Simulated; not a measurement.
# ZnSb, PBE: a self-consistent calculation at fixed positions

Program: an electronic-structure code (development build), plane waves with its own PAW datasets. The cell is a known structure type with other elements put in, then strained and with its atoms displaced. It was generated, and needn't be a real material.

## Input

Lengths are in Å, energies in eV and positions fractional. Keys for the starting density, mixing and convergence are left out.

```yaml
crystal:
  lattice:
    - [0.001779, 3.078095, 3.124859]
    - [3.08276, 0.009734, 3.116904]
    - [3.115883, 3.103263, -0.02339]
  atoms:
    - { symbol: Zn, position: [0.009944, 0.024607, 0.963585] }
    - { symbol: Sb, position: [0.221094, 0.294167, 0.260147] }
kpoints:
  mp_grid: { grid: [5, 5, 5], shift: [0.5, 0.0, 0.0] }
magnetization:
  spin_polarized: false
scf:
  occupations: { method: methfessel_paxton, width: 0.1316 }
  lower_state_search: "off"
hamiltonian:
  pseudopotentials: { kind: paw }
  xc: pbe
basis:
  ecutwfc: 420
```

## Result

- Free energy: -9803.1839 eV per cell, -4901.5919 eV per atom (its zero depends on the PAW datasets)
- Energy extrapolated to zero smearing: -9803.1836 eV per cell
- Valence electrons: 27
- k-points at the start of the run: 63
- Spin: not polarised

Electrons near each atom are the smooth valence density's integral over a sphere (radii in Å: Zn 1.40, Sb 1.40). The spheres may overlap, only waves up to 11 Å⁻¹ are summed, and the values aren't ionic charges.

| Atom | Electrons |
|---|---|
| Zn 1 | 11.26 |
| Sb 2 | 13.08 |

Long-wave Fourier components of the smooth valence density, as its integral over the cell times exp(-iG·r), in electrons:

| h k l | d, Å | Re | Im |
|---|---|---|---|
| 0 0 1 | 3.617 | 8.32 | -8.03 |
| 1 1 1 | 3.582 | 10.8 | 10.1 |
| 1 0 0 | 3.578 | 11.0 | -10.5 |
| 0 1 0 | 3.566 | 6.29 | -11.1 |
| 1 1 0 | 3.132 | -0.72 | -0.98 |
| 0 1 1 | 3.098 | -0.03 | 3.68 |
| 1 0 1 | 3.086 | -0.59 | 0.34 |
| 1 0 -1 | 2.214 | 13.0 | -0.40 |
| 0 1 -1 | 2.204 | 12.7 | -3.94 |
| 1 1 2 | 2.199 | 13.0 | 0.20 |
| 2 1 1 | 2.193 | 13.4 | -0.20 |
| 1 2 1 | 2.192 | 12.7 | -3.72 |
| 1 -1 0 | 2.174 | 12.6 | 3.48 |
| 1 1 -1 | 1.894 | 5.26 | -8.03 |

This state isn't known to be the ground state.
